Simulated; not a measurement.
# Er10Ge6, PBE: a self-consistent calculation at fixed positions

Program: an electronic-structure code (development build), plane waves with its own PAW datasets. The cell is strained, with displaced atoms. It was generated, and needn't be a real material.

## Input

Lengths are in Å, energies in eV and positions fractional. Keys for the starting density, mixing and convergence are left out.

```yaml
crystal:
  lattice:
    - [4.080321, 7.270597, 0.105087]
    - [-3.927555, 7.182398, 0.101251]
    - [0.002876, 0.089311, 6.421058]
  atoms:
    - { symbol: Er, position: [0.334345, 0.342484, 0.001325] }
    - { symbol: Er, position: [0.643696, 0.670525, 0.479099] }
    - { symbol: Er, position: [0.669161, 0.602894, 0.987125] }
    - { symbol: Er, position: [0.357229, 0.370533, 0.5098] }
    - { symbol: Ge, position: [0.64884, 0.325169, 0.245441] }
    - { symbol: Ge, position: [0.611821, 0.01279, 0.802392] }
    - { symbol: Ge, position: [0.957402, 0.628715, 0.209805] }
    - { symbol: Ge, position: [0.322354, 0.639805, 0.769239] }
    - { symbol: Ge, position: [0.382227, 0.982832, 0.221085] }
    - { symbol: Ge, position: [0.005667, 0.421041, 0.736576] }
    - { symbol: Er, position: [0.189417, 0.772225, 0.228984] }
    - { symbol: Er, position: [0.264168, 0.010234, 0.737497] }
    - { symbol: Er, position: [0.972552, 0.249065, 0.224027] }
    - { symbol: Er, position: [0.736825, 0.210625, 0.735357] }
    - { symbol: Er, position: [0.751652, 0.991124, 0.281326] }
    - { symbol: Er, position: [0.990683, 0.763716, 0.714336] }
kpoints:
  mp_grid: { grid: [3, 3, 3], shift: [0.5, 0.0, 0.0] }
magnetization:
  spin_polarized: false
scf:
  occupations: { method: fermi_dirac }
  lower_state_search: "off"
hamiltonian:
  pseudopotentials: { kind: paw }
  xc: pbe
basis:
  ecutwfc: 420
```

## Result

- Free energy: -146635.6599 eV per cell, -9164.7287 eV per atom (its zero depends on the PAW datasets)
- Energy extrapolated to zero smearing: -146633.1173 eV per cell
- Valence electrons: 304
- k-points at the start of the run: 14
- Spin: not polarised

Electrons near each atom are the smooth valence density's integral over a sphere (radii in Å: Er 1.40, Ge 1.40). The spheres may overlap, only waves up to 11 Å⁻¹ are summed, and the values aren't ionic charges.

| Atom | Electrons |
|---|---|
| Er 1 | 20.15 |
| Er 2 | 20.05 |
| Er 3 | 20.12 |
| Er 4 | 20.18 |
| Ge 5 | 13.45 |
| Ge 6 | 13.26 |
| Ge 7 | 13.12 |
| Ge 8 | 13.32 |
| Ge 9 | 12.96 |
| Ge 10 | 13.02 |
| Er 11 | 20.09 |
| Er 12 | 20.01 |
| Er 13 | 20.18 |
| Er 14 | 20.21 |
| Er 15 | 20.31 |
| Er 16 | 20.27 |

Long-wave Fourier components of the smooth valence density, as its integral over the cell times exp(-iG·r), in electrons:

| h k l | d, Å | Re | Im |
|---|---|---|---|
| 1 1 0 | 7.223 | 1.14 | 17.0 |
| 1 0 0 | 7.068 | -8.23 | 7.78 |
| 0 1 0 | 6.940 | -9.53 | 0.51 |
| 0 0 1 | 6.419 | 4.87 | 0.03 |
| 1 1 1 | 4.867 | -13.1 | -14.4 |
| 1 0 1 | 4.786 | 14.1 | -11.9 |
| 0 1 1 | 4.743 | -4.75 | -8.81 |
| 1 1 -1 | 4.732 | 5.88 | -2.99 |
| 1 0 -1 | 4.719 | -12.1 | 2.43 |
| 0 1 -1 | 4.682 | -5.21 | -4.44 |
| 2 1 0 | 4.166 | 8.17 | 2.35 |
| 1 2 0 | 4.088 | 11.2 | -2.86 |
| 1 -1 0 | 4.003 | -7.91 | -11.6 |
| 2 2 0 | 3.611 | -58.1 | 22.3 |

This state isn't known to be the ground state.
